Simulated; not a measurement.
# SbBO4, revPBE: a self-consistent calculation at fixed positions

Program: an electronic-structure code (development build), plane waves with its own PAW datasets. The cell is a known structure type with other elements put in, at an estimated volume, with no exact symmetry. It was generated, and needn't be a real material.

## Input

Lengths are in Å, energies in eV and positions fractional. Keys for the starting density, mixing and convergence are left out.

```yaml
crystal:
  lattice:
    - [0.01045691, 4.61332924, -0.11748714]
    - [4.66914154, 0.01045691, -0.02154639]
    - [2.35622293, 2.40144499, -3.69129034]
  atoms:
    - { symbol: Sb, position: [0.997992, 0.997033, 0.996149] }
    - { symbol: B, position: [0.745776, 0.249668, 0.491188] }
    - { symbol: O, position: [0.40631, 0.297854, 0.70517] }
    - { symbol: O, position: [0.709313, 0.129285, 0.271458] }
    - { symbol: O, position: [0.888658, 0.982614, 0.705942] }
    - { symbol: O, position: [0.015036, 0.600404, 0.282574] }
kpoints:
  mp_grid: { grid: [5, 5, 5], shift: [0.5, 0.0, 0.5] }
magnetization:
  spin_polarized: false
scf:
  occupations: { method: fermi_dirac }
  lower_state_search: "off"
hamiltonian:
  pseudopotentials: { kind: paw }
  xc: revpbe
basis:
  ecutwfc: 420
```

## Result

- Free energy: -8919.8183 eV per cell, -1486.6364 eV per atom (its zero depends on the PAW datasets)
- Energy extrapolated to zero smearing: -8919.8183 eV per cell
- Valence electrons: 42
- k-points at the start of the run: 63
- Spin: not polarised

Electrons near each atom are the smooth valence density's integral over a sphere (radii in Å: Sb 1.40, B 1.15, O 0.95). The spheres may overlap, only waves up to 11 Å⁻¹ are summed, and the values aren't ionic charges.

| Atom | Electrons |
|---|---|
| Sb 1 | 15.34 |
| B 2 | 4.23 |
| O 3 | 6.01 |
| O 4 | 5.97 |
| O 5 | 5.87 |
| O 6 | 5.93 |

Long-wave Fourier components of the smooth valence density, as its integral over the cell times exp(-iG·r), in electrons:

| h k l | d, Å | Re | Im |
|---|---|---|---|
| 1 0 1 | 3.979 | 13.8 | -5.94 |
| 0 1 1 | 3.939 | 13.1 | 7.14 |
| 0 1 0 | 3.907 | 13.2 | -6.39 |
| 1 0 0 | 3.802 | 13.5 | 6.52 |
| 0 0 1 | 3.618 | 4.02 | -0.07 |
| 1 1 1 | 3.287 | 7.35 | -0.14 |
| 1 -1 0 | 3.273 | 7.47 | -0.60 |
| 1 1 2 | 2.486 | 9.12 | -12.1 |
| 1 -1 1 | 2.463 | 7.77 | 13.2 |
| 1 -1 -1 | 2.393 | 7.13 | -12.4 |
| 1 1 0 | 2.384 | 8.56 | 12.4 |
| 0 2 1 | 2.334 | -2.43 | 0.51 |
| 2 0 1 | 2.304 | -2.28 | 0.49 |
| 1 0 2 | 2.183 | 3.74 | -1.04 |

This state isn't known to be the ground state.
